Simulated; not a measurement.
# Gd4Rb2Cu2S8, PBE: a self-consistent calculation at fixed positions

Program: an electronic-structure code (development build), plane waves with its own PAW datasets. The cell matches entry 2204096 of the Crystallography Open Database, at 1.023 times its volume per atom.

## Input

Lengths are in Å, energies in eV and positions fractional. Keys for the starting density, mixing and convergence are left out.

```yaml
crystal:
  lattice:
    - [4.033078, 0.0, 0.0]
    - [2.016539, -6.906255, 0.0]
    - [0.0, 0.0, -13.9184]
  atoms:
    - { symbol: Gd, position: [0.36584, 0.26832, 0.93801] }
    - { symbol: Gd, position: [0.63416, 0.73168, 0.43801] }
    - { symbol: Gd, position: [0.63416, 0.73168, 0.06199] }
    - { symbol: Gd, position: [0.36584, 0.26832, 0.56199] }
    - { symbol: Rb, position: [0.10763, 0.78474, 0.75] }
    - { symbol: Rb, position: [0.89237, 0.21526, 0.25] }
    - { symbol: Cu, position: [0.83481, 0.33038, 0.75] }
    - { symbol: Cu, position: [0.16519, 0.66962, 0.25] }
    - { symbol: S, position: [0.42618, 0.14764, 0.75] }
    - { symbol: S, position: [0.57382, 0.85236, 0.25] }
    - { symbol: S, position: [0.26137, 0.47726, 0.39046] }
    - { symbol: S, position: [0.73863, 0.52274, 0.89046] }
    - { symbol: S, position: [0.73863, 0.52274, 0.60954] }
    - { symbol: S, position: [0.26137, 0.47726, 0.10954] }
    - { symbol: S, position: [0.0, 0.0, 0.0] }
    - { symbol: S, position: [0.0, 0.0, 0.5] }
kpoints:
  mp_grid: { grid: [5, 3, 2], shift: [0.0, 0.0, 0.5] }
magnetization:
  spin_polarized: false
scf:
  occupations: { method: fermi_dirac }
  lower_state_search: "off"
hamiltonian:
  pseudopotentials: { kind: paw }
  xc: pbe
basis:
  ecutwfc: 420
```

## Result

- Free energy: -64327.8473 eV per cell, -4020.4905 eV per atom (its zero depends on the PAW datasets)
- Energy extrapolated to zero smearing: -64326.1765 eV per cell
- Valence electrons: 176
- k-points at the start of the run: 8
- Spin: not polarised

Electrons near each atom are the smooth valence density's integral over a sphere (radii in Å: Gd 1.40, Rb 1.40, Cu 1.40, S 1.32). The spheres may overlap, only waves up to 11 Å⁻¹ are summed, and the values aren't ionic charges.

| Atom | Electrons |
|---|---|
| Gd 1 | 15.81 |
| Gd 2 | 15.81 |
| Gd 3 | 15.81 |
| Gd 4 | 15.81 |
| Rb 5 | 7.50 |
| Rb 6 | 7.50 |
| Cu 7 | 18.62 |
| Cu 8 | 18.62 |
| S 9 | 5.41 |
| S 10 | 5.41 |
| S 11 | 5.40 |
| S 12 | 5.40 |
| S 13 | 5.40 |
| S 14 | 5.40 |
| S 15 | 5.32 |
| S 16 | 5.32 |

Long-wave Fourier components of the smooth valence density, as its integral over the cell times exp(-iG·r), in electrons:

| h k l | d, Å | Re | Im |
|---|---|---|---|
| 0 0 2 | 6.959 | -1.71 | 0.00 |
| 0 1 0 | 6.906 | -25.3 | 0.00 |
| 0 1 1 | 6.186 | 46.2 | 0.00 |
| 0 1 -1 | 6.186 | -46.2 | 0.00 |
| 0 1 2 | 4.902 | 9.14 | 0.00 |
| 0 1 -2 | 4.902 | 9.14 | 0.00 |
| 1 0 0 | 3.871 | -8.84 | 0.00 |
| 1 1 0 | 3.871 | -8.84 | 0.00 |
| 0 1 3 | 3.851 | 20.7 | 0.00 |
| 0 1 -3 | 3.851 | -20.7 | 0.00 |
| 1 0 1 | 3.730 | -12.5 | 0.00 |
| 1 0 -1 | 3.730 | 12.5 | 0.00 |
| 1 1 1 | 3.730 | 12.5 | 0.00 |
| 1 1 -1 | 3.730 | -12.5 | 0.00 |

This state isn't known to be the ground state.
